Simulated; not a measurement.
# Er2S2, a composed functional: a self-consistent calculation at fixed positions

Program: an electronic-structure code (development build), plane waves with its own PAW datasets. The cell matches entry 1527342 of the Crystallography Open Database, at 1.005 times its volume per atom.

## Input

Lengths are in Å, energies in eV and positions fractional. Keys for the starting density, mixing and convergence are left out.

```yaml
crystal:
  lattice:
    - [0.0, 5.450382, 5.450382]
    - [2.725191, 0.0, 2.725191]
    - [2.725191, 2.725191, 0.0]
  atoms:
    - { symbol: Er, position: [0.0, 0.0, 0.0], spin: 3.0 }
    - { symbol: Er, position: [0.5, 0.0, 0.0], spin: -3.0 }
    - { symbol: S, position: [0.25, 0.5, 0.5], spin: 0.0 }
    - { symbol: S, position: [0.75, 0.5, 0.5], spin: 0.0 }
kpoints:
  mp_grid: { grid: [3, 6, 6], shift: [0.0, 0.0, 0.0] }
magnetization:
  spin_polarized: true
scf:
  occupations: { method: methfessel_paxton, width: 0.2933 }
hamiltonian:
  pseudopotentials: { kind: paw }
  xc: { exchange: r2scan, correlation: pbe }
basis:
  ecutwfc: 500
```

## Result

- Free energy: -26016.7061 eV per cell, -6504.1765 eV per atom (its zero depends on the PAW datasets)
- Energy extrapolated to zero smearing: -26016.7122 eV per cell
- Valence electrons: 56
- k-points at the start of the run: 56 (the crystal's symmetry wasn't imposed)
- Spin: collinear
- Total spin moment of the cell: about 0.0 μB

Electrons near each atom are the smooth valence density's integral over a sphere (radii in Å: Er 1.40, S 1.32). The spheres may overlap, only waves up to 11 Å⁻¹ are summed, and the values aren't ionic charges. The spin moments are the program's own, from other spheres that don't overlap.

| Atom | Electrons | Spin moment, μB |
|---|---|---|
| Er 1 | 19.97 | 2.79 |
| Er 2 | 19.97 | -2.79 |
| S 3 | 5.60 | 0.00 |
| S 4 | 5.60 | 0.00 |

Long-wave Fourier components of the smooth valence density, as its integral over the cell times exp(-iG·r), in electrons:

| h k l | d, Å | Re | Im |
|---|---|---|---|
| 0 0 1 | 3.147 | 24.0 | 0.00 |
| 0 1 0 | 3.147 | 24.0 | 0.00 |
| 2 0 0 | 3.147 | 24.0 | 0.00 |
| 2 1 1 | 3.147 | 24.0 | 0.00 |
| 0 1 1 | 2.725 | 31.4 | 0.00 |
| 2 0 1 | 2.725 | 31.4 | 0.00 |
| 2 1 0 | 2.725 | 31.4 | 0.00 |
| 0 1 -1 | 1.927 | 20.7 | 0.00 |
| 2 0 -1 | 1.927 | 20.7 | 0.00 |
| 2 1 2 | 1.927 | 20.7 | 0.00 |
| 2 2 1 | 1.927 | 20.7 | 0.00 |
| 2 -1 0 | 1.927 | 20.7 | 0.00 |
| 4 1 1 | 1.927 | 20.7 | 0.00 |
| 0 1 2 | 1.643 | 15.4 | 0.00 |

This state isn't known to be the ground state. An open f shell has many self-consistent states, and a run often ends in a higher one.
